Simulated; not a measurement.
# Rb4K2F12V2, a composed functional: a self-consistent calculation at fixed positions

Program: an electronic-structure code (development build), plane waves with its own PAW datasets. The cell is disordered. It was generated, and needn't be a real material.

## Input

Lengths are in Å, energies in eV and positions fractional. Keys for the starting density, mixing and convergence are left out.

```yaml
crystal:
  lattice:
    - [6.507817, -1.709111, 0.864836]
    - [-0.467728, 7.146866, -1.547509]
    - [-0.512545, 1.388487, 7.274201]
  atoms:
    - { symbol: Rb, position: [0.159644, 0.511853, 0.125762] }
    - { symbol: Rb, position: [0.737614, 0.361469, 0.441331] }
    - { symbol: Rb, position: [0.200668, 0.093565, 0.340405] }
    - { symbol: Rb, position: [0.658938, 0.801574, 0.29071] }
    - { symbol: K, position: [0.848414, 0.015188, 0.700824] }
    - { symbol: K, position: [0.526807, 0.559526, 0.788305] }
    - { symbol: F, position: [0.902673, 0.69678, 0.075235] }
    - { symbol: F, position: [0.279768, 0.774087, 0.382589] }
    - { symbol: F, position: [0.356199, 0.989783, 0.04626] }
    - { symbol: F, position: [0.127137, 0.293527, 0.840753] }
    - { symbol: F, position: [0.428341, 0.800233, 0.603612] }
    - { symbol: F, position: [0.992541, 0.706448, 0.341054] }
    - { symbol: F, position: [0.291968, 0.58573, 0.488823] }
    - { symbol: F, position: [0.156067, 0.794721, 0.915491] }
    - { symbol: F, position: [0.403028, 0.212216, 0.979466] }
    - { symbol: F, position: [0.900798, 0.742124, 0.866476] }
    - { symbol: F, position: [0.786295, 0.354488, 0.789768] }
    - { symbol: F, position: [0.802765, 0.481599, 0.975301] }
    - { symbol: V, position: [0.723917, 0.1746, 0.051224], spin: 2.0 }
    - { symbol: V, position: [0.084827, 0.72382, 0.626985], spin: 2.0 }
kpoints:
  mp_grid: { grid: [3, 3, 3], shift: [0.0, 0.0, 0.5] }
magnetization:
  spin_polarized: true
scf:
  occupations: { method: gaussian, width: 0.2024 }
hamiltonian:
  pseudopotentials: { kind: paw }
  xc: { exchange: { b88: 0.57, pbe: 0.43 }, correlation: lda }
basis:
  ecutwfc: 420
```

## Result

- Free energy: -32070.2098 eV per cell, -1603.5105 eV per atom (its zero depends on the PAW datasets)
- Energy extrapolated to zero smearing: -32070.1415 eV per cell
- Valence electrons: 164
- k-points at the start of the run: 14
- Spin: collinear
- Total spin moment of the cell: about 4.0 μB

Electrons near each atom are the smooth valence density's integral over a sphere (radii in Å: Rb 1.40, K 1.40, F 0.96, V 1.40). The spheres may overlap, only waves up to 11 Å⁻¹ are summed, and the values aren't ionic charges. The spin moments are the program's own, from other spheres that don't overlap.

| Atom | Electrons | Spin moment, μB |
|---|---|---|
| Rb 1 | 7.57 | 0.01 |
| Rb 2 | 7.52 | 0.04 |
| Rb 3 | 7.50 | 0.02 |
| Rb 4 | 7.54 | 0.03 |
| K 5 | 7.92 | 0.02 |
| K 6 | 7.90 | 0.00 |
| F 7 | 6.77 | -0.45 |
| F 8 | 6.81 | -0.26 |
| F 9 | 6.65 | -0.38 |
| F 10 | 6.68 | -0.02 |
| F 11 | 6.78 | 0.01 |
| F 12 | 6.75 | -0.04 |
| F 13 | 6.77 | -0.20 |
| F 14 | 6.71 | -0.27 |
| F 15 | 6.67 | -0.29 |
| F 16 | 6.80 | -0.26 |
| F 17 | 6.75 | -0.17 |
| F 18 | 6.74 | -0.45 |
| V 19 | 11.73 | 2.54 |
| V 20 | 11.81 | 2.12 |

Long-wave Fourier components of the smooth valence density, as its integral over the cell times exp(-iG·r), in electrons:

| h k l | d, Å | Re | Im |
|---|---|---|---|
| 0 0 1 | 7.422 | 15.7 | 9.14 |
| 0 1 0 | 6.906 | -9.25 | 24.9 |
| 1 0 0 | 6.394 | 17.6 | -1.61 |
| 1 -1 0 | 5.744 | -27.3 | -21.3 |
| 0 1 -1 | 5.100 | -0.29 | -16.2 |
| 0 1 1 | 5.013 | 2.65 | -29.9 |
| 1 0 1 | 4.857 | -3.16 | 19.8 |
| 1 0 -1 | 4.832 | 8.55 | 10.2 |
| 1 -1 1 | 4.585 | -1.85 | -12.7 |
| 1 -1 -1 | 4.501 | 3.28 | -23.4 |
| 1 1 0 | 4.064 | 10.8 | 8.95 |
| 0 0 2 | 3.711 | 13.6 | 11.0 |
| 1 -2 0 | 3.578 | -8.09 | 5.99 |
| 1 1 -1 | 3.575 | -20.9 | -10.7 |

This state isn't known to be the ground state.
